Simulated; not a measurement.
# H4Ti2Fe2, PBE: a self-consistent calculation at fixed positions

Program: an electronic-structure code (development build), plane waves with its own PAW datasets. The cell is strained, with displaced atoms. It was generated, and needn't be a real material.

## Input

Lengths are in Å, energies in eV and positions fractional. Keys for the starting density, mixing and convergence are left out.

```yaml
crystal:
  lattice:
    - [4.690519, 0.137201, 0.010946]
    - [-0.438504, 4.631668, -0.019333]
    - [0.006591, -0.010943, 2.871783]
  atoms:
    - { symbol: H, position: [0.966987, 0.010754, 0.946511] }
    - { symbol: Ti, position: [0.271667, 0.219857, 0.529289] }
    - { symbol: Ti, position: [0.763249, 0.774206, 0.497574] }
    - { symbol: H, position: [0.538358, 0.981615, 0.973405] }
    - { symbol: H, position: [0.033616, 0.465215, 0.513055] }
    - { symbol: H, position: [0.514364, 0.505248, 0.996758] }
    - { symbol: Fe, position: [0.167103, 0.720907, 0.004967] }
    - { symbol: Fe, position: [0.79131, 0.252213, 0.996784] }
kpoints:
  mp_grid: { grid: [4, 4, 6], shift: [0.5, 0.0, 0.0] }
magnetization:
  spin_polarized: false
scf:
  occupations: { method: fermi_dirac }
  lower_state_search: "off"
hamiltonian:
  pseudopotentials: { kind: paw }
  xc: pbe
basis:
  ecutwfc: 420
```

## Result

- Free energy: -14024.8553 eV per cell, -1753.1069 eV per atom (its zero depends on the PAW datasets)
- Energy extrapolated to zero smearing: -14024.7712 eV per cell
- Valence electrons: 60
- k-points at the start of the run: 48
- Spin: not polarised

Electrons near each atom are the smooth valence density's integral over a sphere (radii in Å: H 0.66, Ti 1.40, Fe 1.40). The spheres may overlap, only waves up to 11 Å⁻¹ are summed, and the values aren't ionic charges.

| Atom | Electrons |
|---|---|
| H 1 | 0.85 |
| Ti 2 | 11.17 |
| Ti 3 | 11.30 |
| H 4 | 0.71 |
| H 5 | 0.74 |
| H 6 | 0.67 |
| Fe 7 | 16.13 |
| Fe 8 | 16.38 |

Long-wave Fourier components of the smooth valence density, as its integral over the cell times exp(-iG·r), in electrons:

| h k l | d, Å | Re | Im |
|---|---|---|---|
| 1 0 0 | 4.683 | 9.98 | 1.71 |
| 0 1 0 | 4.642 | 0.58 | -0.31 |
| 1 -1 0 | 3.410 | -7.82 | -2.41 |
| 1 1 0 | 3.195 | 5.41 | 6.04 |
| 0 0 1 | 2.872 | 9.62 | 1.48 |
| 1 0 1 | 2.452 | 7.46 | 1.13 |
| 0 1 -1 | 2.451 | -4.68 | -0.62 |
| 1 0 -1 | 2.444 | 6.10 | 1.41 |
| 0 1 1 | 2.434 | -1.24 | 0.33 |
| 2 0 0 | 2.341 | -22.7 | -1.39 |
| 0 2 0 | 2.321 | -27.4 | -3.35 |
| 1 -1 1 | 2.206 | -27.0 | 1.57 |
| 1 -1 -1 | 2.187 | -26.9 | -0.43 |
| 2 -1 0 | 2.147 | -13.3 | -1.11 |

This state isn't known to be the ground state.
